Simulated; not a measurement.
# Nb8Se16Ga2, a composed functional: a self-consistent calculation at fixed positions

Program: an electronic-structure code (development build), plane waves with its own PAW datasets. The cell is disordered. It was generated, and needn't be a real material.

## Input

Lengths are in Å, energies in eV and positions fractional. Keys for the starting density, mixing and convergence are left out.

```yaml
crystal:
  lattice:
    - [8.927036, 2.872461, -0.964182]
    - [1.979079, 9.215872, 1.765676]
    - [0.013088, -1.2098, 7.831208]
  atoms:
    - { symbol: Nb, position: [0.535413, 0.318818, 0.33046] }
    - { symbol: Nb, position: [0.430357, 0.668642, 0.685591] }
    - { symbol: Nb, position: [0.382519, 0.041085, 0.284028] }
    - { symbol: Nb, position: [0.780308, 0.871703, 0.816449] }
    - { symbol: Nb, position: [0.880729, 0.154814, 0.133801] }
    - { symbol: Nb, position: [0.750463, 0.21288, 0.71809] }
    - { symbol: Nb, position: [0.105647, 0.660889, 0.499575] }
    - { symbol: Nb, position: [0.390468, 0.298907, 0.934113] }
    - { symbol: Se, position: [0.329561, 0.273933, 0.55772] }
    - { symbol: Se, position: [0.712215, 0.495281, 0.511479] }
    - { symbol: Se, position: [0.946076, 0.679265, 0.148365] }
    - { symbol: Se, position: [0.825667, 0.993769, 0.446168] }
    - { symbol: Se, position: [0.397566, 0.830791, 0.006077] }
    - { symbol: Se, position: [0.8461, 0.430104, 0.894083] }
    - { symbol: Se, position: [0.750185, 0.756374, 0.487102] }
    - { symbol: Se, position: [0.163435, 0.929678, 0.400994] }
    - { symbol: Se, position: [0.005913, 0.41155, 0.429945] }
    - { symbol: Se, position: [0.691909, 0.640898, 0.204108] }
    - { symbol: Se, position: [0.66744, 0.000599, 0.132835] }
    - { symbol: Se, position: [0.042215, 0.538813, 0.810278] }
    - { symbol: Se, position: [0.412923, 0.672375, 0.304265] }
    - { symbol: Se, position: [0.388441, 0.993266, 0.714473] }
    - { symbol: Se, position: [0.071808, 0.207925, 0.71345] }
    - { symbol: Se, position: [0.141132, 0.777479, 0.907471] }
    - { symbol: Ga, position: [0.580695, 0.471628, 0.023605] }
    - { symbol: Ga, position: [0.116468, 0.364724, 0.127359] }
kpoints:
  mp_grid: { grid: [3, 2, 3], shift: [0.0, 0.0, 0.5] }
magnetization:
  spin_polarized: false
scf:
  occupations: { method: fermi_dirac, width: 0.0118 }
  lower_state_search: "off"
hamiltonian:
  pseudopotentials: { kind: paw }
  xc: { exchange: r2scan, correlation: pbe }
basis:
  ecutwfc: 500
```

## Result

- Free energy: -131708.9447 eV per cell, -5065.7286 eV per atom (its zero depends on the PAW datasets)
- Energy extrapolated to zero smearing: -131708.9374 eV per cell
- Valence electrons: 386
- k-points at the start of the run: 10
- Spin: not polarised

Electrons near each atom are the smooth valence density's integral over a sphere (radii in Å: Nb 1.40, Se 1.40, Ga 1.40). The spheres may overlap, only waves up to 11 Å⁻¹ are summed, and the values aren't ionic charges.

| Atom | Electrons |
|---|---|
| Nb 1 | 10.86 |
| Nb 2 | 10.84 |
| Nb 3 | 10.82 |
| Nb 4 | 10.83 |
| Nb 5 | 10.83 |
| Nb 6 | 10.84 |
| Nb 7 | 10.81 |
| Nb 8 | 10.79 |
| Se 9 | 14.94 |
| Se 10 | 15.02 |
| Se 11 | 14.98 |
| Se 12 | 14.97 |
| Se 13 | 14.96 |
| Se 14 | 14.99 |
| Se 15 | 15.01 |
| Se 16 | 14.96 |
| Se 17 | 14.95 |
| Se 18 | 15.02 |
| Se 19 | 14.97 |
| Se 20 | 15.01 |
| Se 21 | 14.97 |
| Se 22 | 14.90 |
| Se 23 | 14.87 |
| Se 24 | 14.78 |
| Ga 25 | 11.91 |
| Ga 26 | 11.80 |

Long-wave Fourier components of the smooth valence density, as its integral over the cell times exp(-iG·r), in electrons:

| h k l | d, Å | Re | Im |
|---|---|---|---|
| 0 1 0 | 8.407 | -19.9 | 20.0 |
| 1 0 0 | 8.181 | 8.88 | 16.2 |
| 1 1 0 | 8.130 | -25.4 | -20.1 |
| 0 0 1 | 7.783 | -10.3 | -9.79 |
| 1 0 -1 | 6.243 | -25.8 | -14.1 |
| 0 1 1 | 6.085 | 12.7 | 3.28 |
| 1 1 -1 | 5.823 | -0.09 | 5.64 |
| 1 1 1 | 5.441 | 9.88 | -1.11 |
| 0 1 -1 | 5.400 | -27.4 | 7.60 |
| 1 0 1 | 5.182 | 13.7 | 18.5 |
| 1 -1 0 | 4.820 | -16.2 | -8.82 |
| 1 2 0 | 4.788 | 14.5 | 36.7 |
| 2 1 0 | 4.663 | -36.7 | 20.1 |
| 1 -1 -1 | 4.467 | -31.4 | 25.1 |

This state isn't known to be the ground state.
